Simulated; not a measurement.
# BaDy2CoO5, r2SCAN +U: a self-consistent calculation at fixed positions

Program: an electronic-structure code (development build), plane waves with its own PAW datasets. The cell is strained, with displaced atoms. It was generated, and needn't be a real material.

## Input

Lengths are in Å, energies in eV and positions fractional. Keys for the starting density, mixing and convergence are left out.

```yaml
crystal:
  lattice:
    - [-0.001215, 5.628495, 0.001928]
    - [3.644204, -0.000787, 0.000601]
    - [1.820573, 2.81194, -5.589924]
  atoms:
    - { symbol: Ba, position: [0.992301, 0.042213, 0.010038] }
    - { symbol: Dy, position: [0.738706, 0.185135, 0.569367] }
    - { symbol: Dy, position: [0.308104, 0.785205, 0.392472] }
    - { symbol: Co, position: [0.49715, 0.502404, 0.988406] }
    - { symbol: O, position: [0.511036, 0.007424, 0.997666] }
    - { symbol: O, position: [0.118323, 0.320131, 0.285549] }
    - { symbol: O, position: [0.605661, 0.339229, 0.285754] }
    - { symbol: O, position: [0.882345, 0.629481, 0.698289] }
    - { symbol: O, position: [0.422065, 0.658313, 0.69885] }
kpoints:
  mp_grid: { grid: [4, 5, 3], shift: [0.0, 0.5, 0.5] }
magnetization:
  spin_polarized: false
scf:
  occupations: { method: fermi_dirac }
hamiltonian:
  pseudopotentials: { kind: paw }
  xc: r2scan
  hubbard:
    projectors: all-electron-ortho-atomic
    sites:
      - { species: Co, l: d, u_eff: 2.33 }
      - { species: Dy, l: f, u_eff: 5.2 }
basis:
  ecutwfc: 500
```

## Result

- Free energy: -35172.7253 eV per cell, -3908.0806 eV per atom (its zero depends on the PAW datasets)
- Energy extrapolated to zero smearing: -35172.5858 eV per cell
- Valence electrons: 97
- k-points at the start of the run: 31
- Spin: not polarised

Electrons near each atom are the smooth valence density's integral over a sphere (radii in Å: Ba 1.40, Dy 1.40, Co 1.39, O 0.95). The spheres may overlap, only waves up to 11 Å⁻¹ are summed, and the values aren't ionic charges.

| Atom | Electrons |
|---|---|
| Ba 1 | 7.44 |
| Dy 2 | 18.20 |
| Dy 3 | 18.10 |
| Co 4 | 17.48 |
| O 5 | 5.90 |
| O 6 | 5.79 |
| O 7 | 5.74 |
| O 8 | 5.74 |
| O 9 | 5.71 |

Eigenvalues of the Hubbard occupation matrices (for one spin):

- Dy 2 4f: 0.01 0.01 0.63 1.00 1.00 1.00 1.00
- Dy 3 4f: 0.01 0.01 0.66 1.00 1.00 1.00 1.00
- Co 4 3d: 0.30 0.44 0.98 0.99 0.99

Long-wave Fourier components of the smooth valence density, as the integral over the cell of the density times exp(-iG·r), in electrons:

| h k l | d, Å | Re | Im |
|---|---|---|---|
| 0 0 1 | 5.591 | -6.85 | -2.97 |
| 1 0 0 | 5.029 | -22.1 | 2.26 |
| 1 0 1 | 5.026 | -25.9 | -1.62 |
| 0 1 0 | 3.465 | -6.43 | -1.28 |
| 0 1 1 | 3.465 | -10.6 | -2.64 |
| 1 0 -1 | 3.109 | 5.28 | -3.15 |
| 1 0 2 | 3.107 | 8.16 | -0.50 |
| 1 -1 0 | 3.060 | -12.4 | 7.50 |
| 1 1 1 | 3.058 | -12.6 | -1.24 |
| 2 0 1 | 2.814 | 25.7 | -2.60 |
| 0 0 2 | 2.796 | 14.8 | 2.56 |
| 1 -1 -1 | 2.684 | 29.5 | -6.05 |
| 1 1 0 | 2.684 | 29.9 | -3.03 |
| 1 -1 1 | 2.684 | 28.2 | -0.73 |

This state isn't known to be the ground state. Spin polarisation was switched off, and a magnetic state may lie much lower.
